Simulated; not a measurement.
# AgSc3B, r2SCAN: a self-consistent calculation at fixed positions

Program: an electronic-structure code (development build), plane waves with its own PAW datasets. The cell is a known structure type with other elements put in, then strained and with its atoms displaced. It was generated, and needn't be a real material.

## Input

Lengths are in Å, energies in eV and positions fractional. Keys for the starting density, mixing and convergence are left out.

```yaml
crystal:
  lattice:
    - [4.341246, -0.04037, 0.013084]
    - [-0.04037, 4.315465, -0.069752]
    - [0.013084, -0.069752, 4.299139]
  atoms:
    - { symbol: Ag, position: [0.99166, 0.023481, 0.996449] }
    - { symbol: Sc, position: [0.997727, 0.474328, 0.543301] }
    - { symbol: Sc, position: [0.47128, 0.992087, 0.466449] }
    - { symbol: Sc, position: [0.443641, 0.545449, 0.005496] }
    - { symbol: B, position: [0.51953, 0.502061, 0.49968] }
kpoints:
  mp_grid: { grid: [4, 4, 4], shift: [0.0, 0.5, 0.5] }
magnetization:
  spin_polarized: false
scf:
  occupations: { method: cold, width: 0.2578 }
  lower_state_search: "off"
hamiltonian:
  pseudopotentials: { kind: paw }
  xc: r2scan
basis:
  ecutwfc: 500
```

## Result

- Free energy: -14181.3785 eV per cell, -2836.2757 eV per atom (its zero depends on the PAW datasets)
- Energy extrapolated to zero smearing: -14181.3727 eV per cell
- Valence electrons: 55
- k-points at the start of the run: 32
- Spin: not polarised

Electrons near each atom are the smooth valence density's integral over a sphere (radii in Å: Ag 1.40, Sc 1.40, B 1.15). The spheres may overlap, only waves up to 11 Å⁻¹ are summed, and the values aren't ionic charges.

| Atom | Electrons |
|---|---|
| Ag 1 | 18.25 |
| Sc 2 | 9.92 |
| Sc 3 | 9.92 |
| Sc 4 | 9.93 |
| B 5 | 3.34 |

Long-wave Fourier components of the smooth valence density, as its integral over the cell times exp(-iG·r), in electrons:

| h k l | d, Å | Re | Im |
|---|---|---|---|
| 1 0 0 | 4.341 | 5.62 | -3.06 |
| 0 1 0 | 4.313 | 5.23 | -0.85 |
| 0 0 1 | 4.297 | 5.44 | 0.54 |
| 0 1 -1 | 3.095 | 7.60 | 3.07 |
| 1 -1 0 | 3.088 | 6.72 | 6.29 |
| 1 0 1 | 3.062 | 8.07 | 2.78 |
| 1 0 -1 | 3.045 | 8.73 | -4.22 |
| 1 1 0 | 3.032 | 8.16 | -3.57 |
| 0 1 1 | 2.996 | 8.32 | -1.94 |
| 1 -1 1 | 2.541 | 24.0 | 5.19 |
| 1 1 -1 | 2.499 | 25.0 | 1.83 |
| 1 -1 -1 | 2.476 | 24.0 | 5.49 |
| 1 1 1 | 2.456 | 24.6 | 1.25 |
| 2 0 0 | 2.170 | 22.1 | 5.52 |

This state isn't known to be the ground state.
